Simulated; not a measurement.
# Sb2Rh2Mn2, HSE06: a self-consistent calculation at fixed positions

Program: an electronic-structure code (development build), plane waves with its own PAW datasets. The cell is strained, with displaced atoms. It was generated, and needn't be a real material.

## Input

Lengths are in Å, energies in eV and positions fractional. Keys for the starting density, mixing and convergence are left out.

```yaml
crystal:
  lattice:
    - [-2.94463, -0.019296, 3.061556]
    - [3.039185, -0.042368, 3.156111]
    - [-0.023072, 5.911587, -0.061664]
  atoms:
    - { symbol: Sb, position: [0.943942, 0.033145, 0.978615] }
    - { symbol: Sb, position: [0.437257, 0.464308, 0.486659] }
    - { symbol: Rh, position: [0.021538, 0.494418, 0.272644], spin: 1.0 }
    - { symbol: Rh, position: [0.515555, 0.983346, 0.732481], spin: 1.0 }
    - { symbol: Mn, position: [0.959729, 0.984486, 0.474466], spin: 4.5 }
    - { symbol: Mn, position: [0.494908, 0.524047, 0.979532], spin: 4.5 }
kpoints:
  mp_grid: { grid: [3, 3, 2], shift: [0, 0, 0] }
magnetization:
  spin_polarized: true
scf:
  occupations: { method: fermi_dirac }
hamiltonian:
  pseudopotentials: { kind: paw }
  xc: hse06
basis:
  ecutwfc: 420
```

## Result

The hybrid ran on the mesh above. Its free energy and density were then corrected to a 4×4×3 mesh, by adding the change that a PBE run showed between the two meshes.

- Free energy: -33584.1697 eV per cell, -5597.3616 eV per atom (its zero depends on the PAW datasets)
- Valence electrons: 94
- k-points at the start of the run: 10
- Spin: collinear
- Total spin moment of the cell: about 7.6 μB

Electrons near each atom are the smooth valence density's integral over a sphere (radii in Å: Sb 1.40, Rh 1.40, Mn 1.40). The spheres may overlap, only waves up to 11 Å⁻¹ are summed, and the values aren't ionic charges. The spin moments are the program's own, from other spheres that don't overlap.

| Atom | Electrons | Spin moment, μB |
|---|---|---|
| Sb 1 | 13.35 | -0.09 |
| Sb 2 | 13.61 | -0.06 |
| Rh 3 | 16.91 | -0.02 |
| Rh 4 | 16.79 | -0.04 |
| Mn 5 | 14.34 | 3.97 |
| Mn 6 | 14.13 | 4.17 |

Long-wave Fourier components of the smooth valence density, as its integral over the cell times exp(-iG·r), in electrons:

| h k l | d, Å | Re | Im |
|---|---|---|---|
| 0 0 1 | 5.911 | -3.82 | 0.28 |
| 0 1 0 | 4.378 | 0.08 | -0.86 |
| 1 0 0 | 4.245 | -0.23 | 1.72 |
| 0 1 -1 | 3.551 | -0.59 | -22.3 |
| 0 1 1 | 3.485 | -3.94 | 23.4 |
| 1 0 -1 | 3.462 | -0.74 | 28.9 |
| 1 0 1 | 3.434 | -7.09 | -20.6 |
| 1 1 0 | 3.107 | 14.7 | 10.1 |
| 1 -1 0 | 2.991 | 15.4 | 13.7 |
| 0 0 2 | 2.955 | 16.0 | 10.3 |
| 1 1 -1 | 2.773 | 2.50 | -8.49 |
| 1 1 1 | 2.728 | 6.37 | -7.93 |
| 1 -1 1 | 2.676 | 0.55 | 2.64 |
| 1 -1 -1 | 2.661 | 1.95 | 2.67 |

This state isn't known to be the ground state.
